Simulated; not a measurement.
# Ni2Na2F6, r2SCAN: a self-consistent calculation at fixed positions

Program: an electronic-structure code (development build), plane waves with its own PAW datasets. The cell is strained, with displaced atoms. It was generated, and needn't be a real material.

## Input

Lengths are in Å, energies in eV and positions fractional. Keys for the starting density, mixing and convergence are left out.

```yaml
crystal:
  lattice:
    - [3.085706, 0.024519, 0.121534]
    - [1.502169, -4.968128, -0.001042]
    - [-0.296625, -0.090915, -7.520689]
  atoms:
    - { symbol: Ni, position: [0.000918, 0.994514, 0.000569] }
    - { symbol: Ni, position: [0.98742, 0.004127, 0.5042] }
    - { symbol: Na, position: [0.249644, 0.49247, 0.753461] }
    - { symbol: Na, position: [0.755017, 0.504258, 0.2478] }
    - { symbol: F, position: [0.914552, 0.142509, 0.752755] }
    - { symbol: F, position: [0.0795, 0.848376, 0.254256] }
    - { symbol: F, position: [0.636034, 0.745019, 0.951434] }
    - { symbol: F, position: [0.384275, 0.253553, 0.449916] }
    - { symbol: F, position: [0.35941, 0.255634, 0.059121] }
    - { symbol: F, position: [0.642684, 0.737357, 0.558804] }
kpoints:
  mp_grid: { grid: [6, 4, 3], shift: [0.0, 0.5, 0.5] }
magnetization:
  spin_polarized: false
scf:
  occupations: { method: fermi_dirac }
  lower_state_search: "off"
hamiltonian:
  pseudopotentials: { kind: paw }
  xc: r2scan
basis:
  ecutwfc: 500
```

## Result

- Free energy: -19530.7428 eV per cell, -1953.0743 eV per atom (its zero depends on the PAW datasets)
- Energy extrapolated to zero smearing: -19530.5694 eV per cell
- Valence electrons: 96
- k-points at the start of the run: 36
- Spin: not polarised

Electrons near each atom are the smooth valence density's integral over a sphere (radii in Å: Ni 1.38, Na 1.40, F 0.96). The spheres may overlap, only waves up to 11 Å⁻¹ are summed, and the values aren't ionic charges.

| Atom | Electrons |
|---|---|
| Ni 1 | 17.59 |
| Ni 2 | 17.53 |
| Na 3 | 8.31 |
| Na 4 | 8.33 |
| F 5 | 6.74 |
| F 6 | 6.73 |
| F 7 | 6.73 |
| F 8 | 6.73 |
| F 9 | 6.72 |
| F 10 | 6.72 |

Long-wave Fourier components of the smooth valence density, as the integral over the cell of the density times exp(-iG·r), in electrons:

| h k l | d, Å | Re | Im |
|---|---|---|---|
| 0 0 1 | 7.502 | 0.25 | 0.30 |
| 0 1 0 | 4.979 | 22.9 | 0.20 |
| 0 1 1 | 4.194 | 2.14 | 1.46 |
| 0 1 -1 | 4.104 | -2.30 | 0.41 |
| 0 0 2 | 3.751 | 21.5 | -1.38 |
| 0 1 2 | 3.030 | 32.9 | -0.24 |
| 0 1 -2 | 2.962 | 32.7 | 0.48 |
| 1 0 0 | 2.953 | 21.8 | 1.69 |
| 1 1 0 | 2.929 | 20.2 | 1.89 |
| 1 0 -1 | 2.828 | -2.01 | -1.79 |
| 1 1 -1 | 2.793 | 3.28 | -1.47 |
| 1 0 1 | 2.674 | 2.83 | -1.31 |
| 1 1 1 | 2.668 | -4.41 | -0.48 |
| 0 0 3 | 2.501 | -0.38 | 0.75 |

This state isn't known to be the ground state. Spin polarisation was switched off, and a magnetic state may lie much lower.
